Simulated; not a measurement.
# CdRh3B2, r2SCAN: a self-consistent calculation at fixed positions

Program: an electronic-structure code (development build), plane waves with its own PAW datasets. The cell is a known structure type with other elements put in, then strained and with its atoms displaced. It was generated, and needn't be a real material.

## Input

Lengths are in Å, energies in eV and positions fractional. Keys for the starting density, mixing and convergence are left out.

```yaml
crystal:
  lattice:
    - [5.397472, -0.036071, -0.052036]
    - [-2.729975, 4.669327, 0.015727]
    - [-0.029777, -0.0068, 3.044081]
  atoms:
    - { symbol: Cd, position: [0.005752, 0.99965, 0.987861] }
    - { symbol: Rh, position: [0.496902, 0.999473, 0.503953] }
    - { symbol: Rh, position: [0.494593, 0.494439, 0.50014] }
    - { symbol: Rh, position: [0.00373, 0.515635, 0.491687] }
    - { symbol: B, position: [0.327022, 0.650622, 0.994109] }
    - { symbol: B, position: [0.659293, 0.331845, 0.01618] }
kpoints:
  mp_grid: { grid: [4, 4, 6], shift: [0.0, 0.0, 0.0] }
magnetization:
  spin_polarized: false
scf:
  occupations: { method: fermi_dirac }
  lower_state_search: "off"
hamiltonian:
  pseudopotentials: { kind: paw }
  xc: r2scan
basis:
  ecutwfc: 500
```

## Result

- Free energy: -27828.7020 eV per cell, -4638.1170 eV per atom (its zero depends on the PAW datasets)
- Energy extrapolated to zero smearing: -27828.6627 eV per cell
- Valence electrons: 77
- k-points at the start of the run: 52
- Spin: not polarised

Electrons near each atom are the smooth valence density's integral over a sphere (radii in Å: Cd 1.40, Rh 1.40, B 1.15). The spheres may overlap, only waves up to 11 Å⁻¹ are summed, and the values aren't ionic charges.

| Atom | Electrons |
|---|---|
| Cd 1 | 18.63 |
| Rh 2 | 16.64 |
| Rh 3 | 16.71 |
| Rh 4 | 16.69 |
| B 5 | 3.08 |
| B 6 | 3.06 |

Long-wave Fourier components of the smooth valence density, as its integral over the cell times exp(-iG·r), in electrons:

| h k l | d, Å | Re | Im |
|---|---|---|---|
| 1 -1 0 | 4.695 | 0.84 | -1.89 |
| 0 1 0 | 4.651 | 0.57 | 0.83 |
| 1 0 0 | 4.641 | 0.64 | -1.76 |
| 0 0 1 | 3.044 | -16.3 | 0.65 |
| 1 -2 0 | 2.704 | 4.67 | 1.21 |
| 2 -1 0 | 2.698 | 4.78 | -1.33 |
| 1 1 0 | 2.673 | 4.83 | 1.43 |
| 1 -1 -1 | 2.571 | 20.3 | -0.80 |
| 1 0 -1 | 2.568 | 20.0 | 0.01 |
| 0 1 -1 | 2.552 | 20.0 | -2.28 |
| 0 1 1 | 2.541 | 19.7 | 1.01 |
| 1 -1 1 | 2.537 | 19.9 | 1.60 |
| 1 0 1 | 2.523 | 20.0 | 0.46 |
| 2 -2 0 | 2.348 | 34.9 | 0.65 |

This state isn't known to be the ground state.
